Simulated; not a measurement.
# La2RuO4, a composed functional: a self-consistent calculation at fixed positions

Program: an electronic-structure code (development build), plane waves with its own PAW datasets. The cell is a known structure type with other elements put in, at an estimated volume. It was generated, and needn't be a real material.

## Input

Lengths are in Å, energies in eV and positions fractional. Keys for the starting density, mixing and convergence are left out.

```yaml
crystal:
  lattice:
    - [0.0, 3.883633, 0.0]
    - [3.883633, 0.0, 0.0]
    - [1.941816, 1.941816, -6.371726]
  atoms:
    - { symbol: La, position: [0.3538, 0.3538, 0.2924] }
    - { symbol: La, position: [0.6462, 0.6462, 0.7076] }
    - { symbol: Ru, position: [0.0, 0.0, 0.0] }
    - { symbol: O, position: [0.5, 0.0, 0.0] }
    - { symbol: O, position: [0.0, 0.5, 0.0] }
    - { symbol: O, position: [0.163, 0.163, 0.674] }
    - { symbol: O, position: [0.837, 0.837, 0.326] }
kpoints:
  mp_grid: { grid: [5, 5, 3], shift: [0.5, 0.5, 0.0] }
magnetization:
  spin_polarized: false
scf:
  occupations: { method: cold, width: 0.1024 }
  lower_state_search: "off"
hamiltonian:
  pseudopotentials: { kind: paw }
  xc: { exchange: { pbe: 0.61, rpw86: 0.39 }, correlation: pbe }
basis:
  ecutwfc: 420
```

## Result

- Free energy: -20724.7368 eV per cell, -2960.6767 eV per atom (its zero depends on the PAW datasets)
- Energy extrapolated to zero smearing: -20724.7368 eV per cell
- Valence electrons: 62
- k-points at the start of the run: 24
- Spin: not polarised

Electrons near each atom are the smooth valence density's integral over a sphere (radii in Å: La 1.40, Ru 1.40, O 0.95). The spheres may overlap, only waves up to 11 Å⁻¹ are summed, and the values aren't ionic charges.

| Atom | Electrons |
|---|---|
| La 1 | 8.22 |
| La 2 | 8.22 |
| Ru 3 | 16.08 |
| O 4 | 5.81 |
| O 5 | 5.81 |
| O 6 | 5.65 |
| O 7 | 5.65 |

Long-wave Fourier components of the smooth valence density, as its integral over the cell times exp(-iG·r), in electrons:

| h k l | d, Å | Re | Im |
|---|---|---|---|
| 0 0 1 | 6.372 | 15.8 | 0.00 |
| 1 0 1 | 3.715 | 9.84 | 0.00 |
| 0 1 1 | 3.715 | 9.84 | 0.00 |
| 0 1 0 | 3.715 | 9.84 | 0.00 |
| 1 0 0 | 3.715 | 9.84 | 0.00 |
| 0 0 2 | 3.186 | 6.34 | 0.00 |
| 0 1 2 | 2.866 | 7.38 | 0.00 |
| 0 1 -1 | 2.866 | 7.38 | 0.00 |
| 1 0 2 | 2.866 | 7.38 | 0.00 |
| 1 0 -1 | 2.866 | 7.38 | 0.00 |
| 1 1 1 | 2.746 | 15.7 | 0.00 |
| 1 -1 0 | 2.746 | 15.7 | 0.00 |
| 1 1 0 | 2.522 | -5.04 | 0.00 |
| 1 1 2 | 2.522 | -5.04 | 0.00 |

This state isn't known to be the ground state.
